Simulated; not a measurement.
# Pr4Sn2S8, PBE: a self-consistent calculation at fixed positions

Program: an electronic-structure code (development build), plane waves with its own PAW datasets. The cell is a known structure type with other elements put in, then strained and with its atoms displaced. It was generated, and needn't be a real material.

## Input

Lengths are in Å, energies in eV and positions fractional. Keys for the starting density, mixing and convergence are left out.

```yaml
crystal:
  lattice:
    - [-10.082835, 0.024462, 0.008639]
    - [0.009504, -5.221102, 3.650483]
    - [-0.015776, 5.239284, 3.676366]
  atoms:
    - { symbol: Pr, position: [0.998544, 0.2044, 0.189183] }
    - { symbol: Pr, position: [0.506457, 0.211123, 0.223596] }
    - { symbol: Pr, position: [0.751153, 0.486804, 0.861191] }
    - { symbol: Pr, position: [0.254212, 0.863567, 0.489007] }
    - { symbol: Sn, position: [0.743445, 0.925755, 0.477986] }
    - { symbol: Sn, position: [0.249036, 0.494631, 0.919346] }
    - { symbol: S, position: [0.940587, 0.0986, 0.655912] }
    - { symbol: S, position: [0.058602, 0.643338, 0.099316] }
    - { symbol: S, position: [0.561025, 0.087943, 0.649273] }
    - { symbol: S, position: [0.456433, 0.627886, 0.06329] }
    - { symbol: S, position: [0.751153, 0.510277, 0.3906] }
    - { symbol: S, position: [0.250323, 0.396907, 0.516389] }
    - { symbol: S, position: [0.758275, 0.942451, 0.10635] }
    - { symbol: S, position: [0.24277, 0.106412, 0.973343] }
kpoints:
  mp_grid: { grid: [2, 3, 3], shift: [0.0, 0.5, 0.0] }
magnetization:
  spin_polarized: false
scf:
  occupations: { method: fermi_dirac }
  lower_state_search: "off"
hamiltonian:
  pseudopotentials: { kind: paw }
  xc: pbe
basis:
  ecutwfc: 420
```

## Result

- Free energy: -47016.1726 eV per cell, -3358.2980 eV per atom (its zero depends on the PAW datasets)
- Energy extrapolated to zero smearing: -47014.9849 eV per cell
- Valence electrons: 128
- k-points at the start of the run: 10
- Spin: not polarised

Electrons near each atom are the smooth valence density's integral over a sphere (radii in Å: Pr 1.40, Sn 1.40, S 1.32). The spheres may overlap, only waves up to 11 Å⁻¹ are summed, and the values aren't ionic charges.

| Atom | Electrons |
|---|---|
| Pr 1 | 10.36 |
| Pr 2 | 10.33 |
| Pr 3 | 10.37 |
| Pr 4 | 10.34 |
| Sn 5 | 12.58 |
| Sn 6 | 12.51 |
| S 7 | 5.32 |
| S 8 | 5.39 |
| S 9 | 5.44 |
| S 10 | 5.33 |
| S 11 | 5.30 |
| S 12 | 5.32 |
| S 13 | 5.43 |
| S 14 | 5.34 |

Long-wave Fourier components of the smooth valence density, as its integral over the cell times exp(-iG·r), in electrons:

| h k l | d, Å | Re | Im |
|---|---|---|---|
| 1 0 0 | 10.083 | -0.24 | 1.19 |
| 0 0 1 | 6.015 | 3.45 | -9.85 |
| 0 1 0 | 5.987 | 1.91 | -9.86 |
| 0 1 -1 | 5.230 | -20.3 | 1.59 |
| 1 0 1 | 5.175 | 5.10 | -10.0 |
| 1 0 -1 | 5.156 | 0.21 | -9.80 |
| 1 -1 0 | 5.151 | 0.98 | 10.9 |
| 1 1 0 | 5.145 | -0.32 | 9.98 |
| 2 0 0 | 5.041 | -26.5 | -1.60 |
| 1 -1 1 | 4.652 | 3.63 | 0.35 |
| 1 1 -1 | 4.633 | -2.34 | -2.88 |
| 2 0 1 | 3.872 | 8.87 | -17.6 |
| 2 -1 0 | 3.859 | 8.50 | 18.6 |
| 2 0 -1 | 3.856 | 10.8 | 17.7 |

This state isn't known to be the ground state.
